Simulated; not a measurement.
# F6Cr2Ba2, PBE with on-site exact exchange: a self-consistent calculation at fixed positions

Program: an electronic-structure code (development build), plane waves with its own PAW datasets. The cell is a known structure type with other elements put in, at an estimated volume. It was generated, and needn't be a real material.

## Input

Lengths are in Å, energies in eV and positions fractional. Keys for the starting density, mixing and convergence are left out.

```yaml
crystal:
  lattice:
    - [8.3617401, 0.0, 0.0]
    - [0.0, 4.18087005, 0.0]
    - [0.0, 0.0, 4.18087005]
  symmetry: { detect: false, time_reversal: true }
  atoms:
    - { symbol: F, position: [0.0, 0.0, 0.5] }
    - { symbol: F, position: [0.5, 0.0, 0.5] }
    - { symbol: F, position: [0.25, 0.0, 0.0] }
    - { symbol: F, position: [0.75, 0.0, 0.0] }
    - { symbol: F, position: [0.0, 0.5, 0.0] }
    - { symbol: F, position: [0.5, 0.5, 0.0] }
    - { symbol: Cr, position: [0.25, 0.5, 0.5], spin: 3.0 }
    - { symbol: Cr, position: [0.75, 0.5, 0.5], spin: 3.0 }
    - { symbol: Ba, position: [0.0, 0.0, 0.0] }
    - { symbol: Ba, position: [0.5, 0.0, 0.0] }
kpoints:
  mp_grid: { grid: [2, 4, 4], shift: [0.5, 0.5, 0.5] }
magnetization:
  spin_polarized: true
scf:
  occupations: { method: gaussian, width: 0.0895 }
  lower_state_search: standard
hamiltonian:
  pseudopotentials: { kind: paw }
  xc: pbe
  hubbard:
    projectors: all-electron-ortho-atomic
    sites: [{ species: Cr, l: d, exx: { coeff: 0.11 } }]
total_charge: -2
basis:
  ecutwfc: 420
```

## Result

- Free energy: -23471.0070 eV per cell, -2347.1007 eV per atom (its zero depends on the PAW datasets)
- Energy extrapolated to zero smearing: -23471.0070 eV per cell
- Valence electrons: 92
- k-points at the start of the run: 16
- Spin: collinear
- Total spin moment of the cell: about 0.0 μB

Electrons near each atom are the smooth valence density's integral over a sphere (radii in Å: F 0.96, Cr 1.40, Ba 1.40). The spheres may overlap, only waves up to 11 Å⁻¹ are summed, and the values aren't ionic charges. The spin moments are the program's own, from other spheres that don't overlap.

| Atom | Electrons | Spin moment, μB |
|---|---|---|
| F 1 | 6.89 | 0.00 |
| F 2 | 6.89 | 0.00 |
| F 3 | 6.90 | 0.05 |
| F 4 | 6.90 | -0.05 |
| F 5 | 6.89 | 0.00 |
| F 6 | 6.89 | 0.00 |
| Cr 7 | 12.99 | 4.75 |
| Cr 8 | 12.99 | -4.75 |
| Ba 9 | 8.50 | 0.00 |
| Ba 10 | 8.50 | 0.00 |

Long-wave Fourier components of the smooth valence density, as its integral over the cell times exp(-iG·r), in electrons:

| h k l | d, Å | Re | Im |
|---|---|---|---|
| 0 0 1 | 4.181 | 1.55 | 0.00 |
| 0 1 0 | 4.181 | 1.55 | 0.00 |
| 2 0 0 | 4.181 | 1.55 | 0.00 |
| 0 1 1 | 2.956 | 15.0 | 0.00 |
| 0 1 -1 | 2.956 | 15.0 | 0.00 |
| 2 0 1 | 2.956 | 15.0 | 0.00 |
| 2 0 -1 | 2.956 | 15.0 | 0.00 |
| 2 1 0 | 2.956 | 15.0 | 0.00 |
| 2 -1 0 | 2.956 | 15.0 | 0.00 |
| 2 1 1 | 2.414 | -40.8 | 0.00 |
| 2 1 -1 | 2.414 | -40.8 | 0.00 |
| 2 -1 1 | 2.414 | -40.8 | 0.00 |
| 2 -1 -1 | 2.414 | -40.8 | 0.00 |
| 0 0 2 | 2.090 | 42.3 | 0.00 |

This state isn't known to be the ground state.
